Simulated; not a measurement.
# Cd5Zn, PBE: a self-consistent calculation at fixed positions

Program: an electronic-structure code (development build), plane waves with its own PAW datasets. The cell is a known structure type with other elements put in, then strained and with its atoms displaced. It was generated, and needn't be a real material.

## Input

Lengths are in Å, energies in eV and positions fractional. Keys for the starting density, mixing and convergence are left out.

```yaml
crystal:
  lattice:
    - [2.812211, 4.820931, 0.011288]
    - [-2.85883, 4.847846, 0.025262]
    - [-0.01165, 0.017592, 4.754201]
  atoms:
    - { symbol: Cd, position: [0.518344, 0.572061, 0.545234] }
    - { symbol: Cd, position: [0.403416, 0.992997, 0.431122] }
    - { symbol: Cd, position: [0.000522, 0.466325, 0.451149] }
    - { symbol: Zn, position: [0.954052, 0.018525, 0.984736] }
    - { symbol: Cd, position: [0.25889, 0.325126, 0.933995] }
    - { symbol: Cd, position: [0.674592, 0.659325, 0.036915] }
kpoints:
  mp_grid: { grid: [4, 4, 4], shift: [0.5, 0.5, 0.5] }
magnetization:
  spin_polarized: false
scf:
  occupations: { method: fermi_dirac }
  lower_state_search: "off"
hamiltonian:
  pseudopotentials: { kind: paw }
  xc: pbe
basis:
  ecutwfc: 420
```

## Result

- Free energy: -44586.4722 eV per cell, -7431.0787 eV per atom (its zero depends on the PAW datasets)
- Energy extrapolated to zero smearing: -44586.4315 eV per cell
- Valence electrons: 112
- k-points at the start of the run: 32
- Spin: not polarised

Electrons near each atom are the smooth valence density's integral over a sphere (radii in Å: Cd 1.40, Zn 1.40). The spheres may overlap, only waves up to 11 Å⁻¹ are summed, and the values aren't ionic charges.

| Atom | Electrons |
|---|---|
| Cd 1 | 19.23 |
| Cd 2 | 19.24 |
| Cd 3 | 19.10 |
| Zn 4 | 10.90 |
| Cd 5 | 18.83 |
| Cd 6 | 19.01 |

Long-wave Fourier components of the smooth valence density, as its integral over the cell times exp(-iG·r), in electrons:

| h k l | d, Å | Re | Im |
|---|---|---|---|
| 0 1 0 | 4.912 | -21.5 | 2.60 |
| 1 0 0 | 4.871 | -12.6 | -6.67 |
| 1 1 0 | 4.834 | -28.6 | -27.1 |
| 0 0 1 | 4.754 | -5.46 | -3.51 |
| 0 1 1 | 3.430 | 13.8 | -10.3 |
| 1 0 -1 | 3.403 | 7.58 | 9.23 |
| 0 1 -1 | 3.402 | 2.39 | 0.70 |
| 1 1 1 | 3.402 | -5.89 | 24.4 |
| 1 0 1 | 3.402 | 16.8 | 6.43 |
| 1 1 -1 | 3.377 | 10.9 | 4.35 |
| 1 -1 0 | 2.835 | 20.8 | 7.39 |
| 1 2 0 | 2.813 | 27.0 | 16.0 |
| 2 1 0 | 2.791 | 8.55 | 31.2 |
| 0 2 0 | 2.456 | 24.6 | -6.12 |

This state isn't known to be the ground state.
